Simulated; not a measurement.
# Rh2YSi2, RPBE with spin-orbit coupling: a self-consistent calculation at fixed positions

Program: an electronic-structure code (development build), plane waves with its own PAW datasets. The cell matches entry 1539353 of the Crystallography Open Database, at 1.047 times its volume per atom.

## Input

Lengths are in Å, energies in eV and positions fractional. Keys for the starting density, mixing and convergence are left out.

```yaml
crystal:
  lattice:
    - [0.0, 4.084772, 0.0]
    - [4.084772, 0.0, 0.0]
    - [2.042386, 2.042386, -5.026005]
  atoms:
    - { symbol: Rh, position: [0.75, 0.25, 0.5], spin: 1, spin_axis: [0.35233, 0.35233, -0.86702] }
    - { symbol: Rh, position: [0.25, 0.75, 0.5], spin: 1, spin_axis: [0.35233, 0.35233, -0.86702] }
    - { symbol: "Y", position: [0.0, 0.0, 0.0] }
    - { symbol: Si, position: [0.375, 0.375, 0.25] }
    - { symbol: Si, position: [0.625, 0.625, 0.75] }
kpoints:
  mp_grid: { grid: [5, 5, 4], shift: [0.5, 0.5, 0.0] }
magnetization:
  noncollinear: true
  spin_orbit: true
scf:
  occupations: { method: fermi_dirac }
hamiltonian:
  pseudopotentials: { kind: paw_fr }
  xc: rpbe
basis:
  ecutwfc: 420
```

## Result

- Free energy: -17963.8667 eV per cell, -3592.7733 eV per atom (its zero depends on the PAW datasets)
- Energy extrapolated to zero smearing: -17963.8266 eV per cell
- Valence electrons: 53
- k-points at the start of the run: 33
- Spin: spinor wavefunctions, with every site's spin moment under 0.01 μB

Electrons near each atom are the smooth valence density's integral over a sphere (radii in Å: Rh 1.40, Y 1.40, Si 1.40). The spheres may overlap, only waves up to 11 Å⁻¹ are summed, and the values aren't ionic charges.

| Atom | Electrons |
|---|---|
| Rh 1 | 16.55 |
| Rh 2 | 16.55 |
| Y 3 | 8.82 |
| Si 4 | 3.83 |
| Si 5 | 3.83 |

Long-wave Fourier components of the smooth valence density, as its integral over the cell times exp(-iG·r), in electrons:

| h k l | d, Å | Re | Im |
|---|---|---|---|
| 0 0 1 | 5.026 | -20.5 | 0.00 |
| 0 1 0 | 3.784 | 4.05 | 0.00 |
| 0 1 1 | 3.784 | 4.04 | 0.00 |
| 1 0 0 | 3.784 | 4.05 | 0.00 |
| 1 0 1 | 3.784 | 4.04 | 0.00 |
| 1 1 1 | 2.888 | -13.9 | 0.00 |
| 1 -1 0 | 2.888 | -13.9 | 0.00 |
| 0 1 2 | 2.591 | 5.22 | 0.00 |
| 0 1 -1 | 2.591 | 5.22 | 0.00 |
| 1 0 2 | 2.591 | 5.22 | 0.00 |
| 1 0 -1 | 2.591 | 5.22 | 0.00 |
| 0 0 2 | 2.513 | 20.9 | 0.00 |
| 1 1 0 | 2.504 | 22.0 | 0.00 |
| 1 1 2 | 2.504 | 22.0 | 0.00 |

This state isn't known to be the ground state.
